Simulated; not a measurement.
# NiAl2N2, HSE06: a self-consistent calculation at fixed positions

Program: an electronic-structure code (development build), plane waves with its own PAW datasets. The cell is a known structure type with other elements put in, at an estimated volume. It was generated, and needn't be a real material.

## Input

Lengths are in Å, energies in eV and positions fractional. Keys for the starting density, mixing and convergence are left out.

```yaml
crystal:
  lattice:
    - [0.0, 3.140026, 0.0]
    - [3.140026, 0.0, 0.0]
    - [1.570013, 1.570013, -5.545889]
  atoms:
    - { symbol: Ni, position: [0.0, 0.0, 0.0] }
    - { symbol: Al, position: [0.336, 0.336, 0.328] }
    - { symbol: Al, position: [0.664, 0.664, 0.672] }
    - { symbol: "N", position: [0.1455, 0.1455, 0.709] }
    - { symbol: "N", position: [0.8545, 0.8545, 0.291] }
kpoints:
  mp_grid: { grid: [4, 4, 2], shift: [0, 0, 0] }
magnetization:
  spin_polarized: false
scf:
  occupations: { method: fermi_dirac }
hamiltonian:
  pseudopotentials: { kind: paw }
  xc: hse06
basis:
  ecutwfc: 420
```

## Result

The hybrid ran on the mesh above. Its free energy and density were then corrected to a 6×6×3 mesh, by adding the change that a PBE run showed between the two meshes.

- Free energy: -7681.4935 eV per cell, -1536.2987 eV per atom (its zero depends on the PAW datasets)
- Valence electrons: 34
- k-points at the start of the run: 14
- Spin: not polarised

Electrons near each atom are the smooth valence density's integral over a sphere (radii in Å: Ni 1.38, Al 1.40, N 1.02). The spheres may overlap, only waves up to 11 Å⁻¹ are summed, and the values aren't ionic charges.

| Atom | Electrons |
|---|---|
| Ni 1 | 19.47 |
| Al 2 | 2.22 |
| Al 3 | 2.22 |
| N 4 | 5.20 |
| N 5 | 5.20 |

Long-wave Fourier components of the smooth valence density, as its integral over the cell times exp(-iG·r), in electrons:

| h k l | d, Å | Re | Im |
|---|---|---|---|
| 0 0 1 | 5.546 | 12.5 | 0.00 |
| 0 1 0 | 3.021 | 17.5 | 0.00 |
| 0 1 1 | 3.021 | 17.5 | 0.00 |
| 1 0 0 | 3.021 | 17.5 | 0.00 |
| 1 0 1 | 3.021 | 17.5 | 0.00 |
| 0 0 2 | 2.773 | 7.43 | 0.00 |
| 0 1 -1 | 2.393 | 7.01 | 0.00 |
| 1 0 -1 | 2.393 | 7.01 | 0.00 |
| 0 1 2 | 2.393 | 7.02 | 0.00 |
| 1 0 2 | 2.393 | 7.02 | 0.00 |
| 1 1 1 | 2.220 | 16.2 | 0.00 |
| 1 -1 0 | 2.220 | 16.2 | 0.00 |
| 1 1 0 | 2.061 | 9.70 | 0.00 |
| 1 -1 1 | 2.061 | 9.70 | 0.00 |

This state isn't known to be the ground state.
